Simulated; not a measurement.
# Nb2Te4, PBE: a self-consistent calculation at fixed positions

Program: an electronic-structure code (development build), plane waves with its own PAW datasets. The cell is a known structure type with other elements put in, at an estimated volume. It was generated, and needn't be a real material.

## Input

Lengths are in Å, energies in eV and positions fractional. Keys for the starting density, mixing and convergence are left out.

```yaml
crystal:
  lattice:
    - [1.794738, 3.108573, 0.0]
    - [-1.794738, 3.108573, 0.0]
    - [0.0, 0.0, 14.243658]
  atoms:
    - { symbol: Nb, position: [0.3333, 0.3334, 0.25] }
    - { symbol: Nb, position: [0.6666, 0.6667, 0.75] }
    - { symbol: Te, position: [0.3333, 0.3334, 0.625] }
    - { symbol: Te, position: [0.6666, 0.6667, 0.125] }
    - { symbol: Te, position: [0.3333, 0.3334, 0.875] }
    - { symbol: Te, position: [0.6667, 0.6667, 0.375] }
kpoints:
  mp_grid: { grid: [6, 6, 2], shift: [0.0, 0.0, 0.5] }
magnetization:
  spin_polarized: false
scf:
  occupations: { method: fermi_dirac }
  lower_state_search: "off"
hamiltonian:
  pseudopotentials: { kind: paw }
  xc: pbe
basis:
  ecutwfc: 420
```

## Result

- Free energy: -37026.7953 eV per cell, -6171.1326 eV per atom (its zero depends on the PAW datasets)
- Energy extrapolated to zero smearing: -37026.7155 eV per cell
- Valence electrons: 90
- k-points at the start of the run: 36
- Spin: not polarised

Electrons near each atom are the smooth valence density's integral over a sphere (radii in Å: Nb 1.40, Te 1.40). The spheres may overlap, only waves up to 11 Å⁻¹ are summed, and the values aren't ionic charges.

| Atom | Electrons |
|---|---|
| Nb 1 | 11.46 |
| Nb 2 | 11.46 |
| Te 3 | 14.26 |
| Te 4 | 14.26 |
| Te 5 | 14.26 |
| Te 6 | 14.26 |

Long-wave Fourier components of the smooth valence density, as its integral over the cell times exp(-iG·r), in electrons:

| h k l | d, Å | Re | Im |
|---|---|---|---|
| 0 0 2 | 7.122 | -22.8 | 0.00 |
| 0 0 4 | 3.561 | -26.9 | 0.00 |
| 0 1 0 | 3.109 | -26.5 | 0.01 |
| 1 0 0 | 3.109 | -26.5 | -0.01 |
| 1 1 0 | 3.109 | -26.5 | 0.00 |
| 0 1 1 | 3.037 | 11.4 | 0.00 |
| 0 1 -1 | 3.037 | -11.4 | 0.00 |
| 1 0 1 | 3.037 | 11.4 | 0.00 |
| 1 0 -1 | 3.037 | -11.4 | 0.00 |
| 1 1 1 | 3.037 | -11.4 | 0.00 |
| 1 1 -1 | 3.037 | 11.4 | -0.01 |
| 0 1 2 | 2.849 | 6.36 | 0.00 |
| 0 1 -2 | 2.849 | 6.36 | 0.00 |
| 1 0 2 | 2.849 | 6.35 | 0.01 |

This state isn't known to be the ground state.
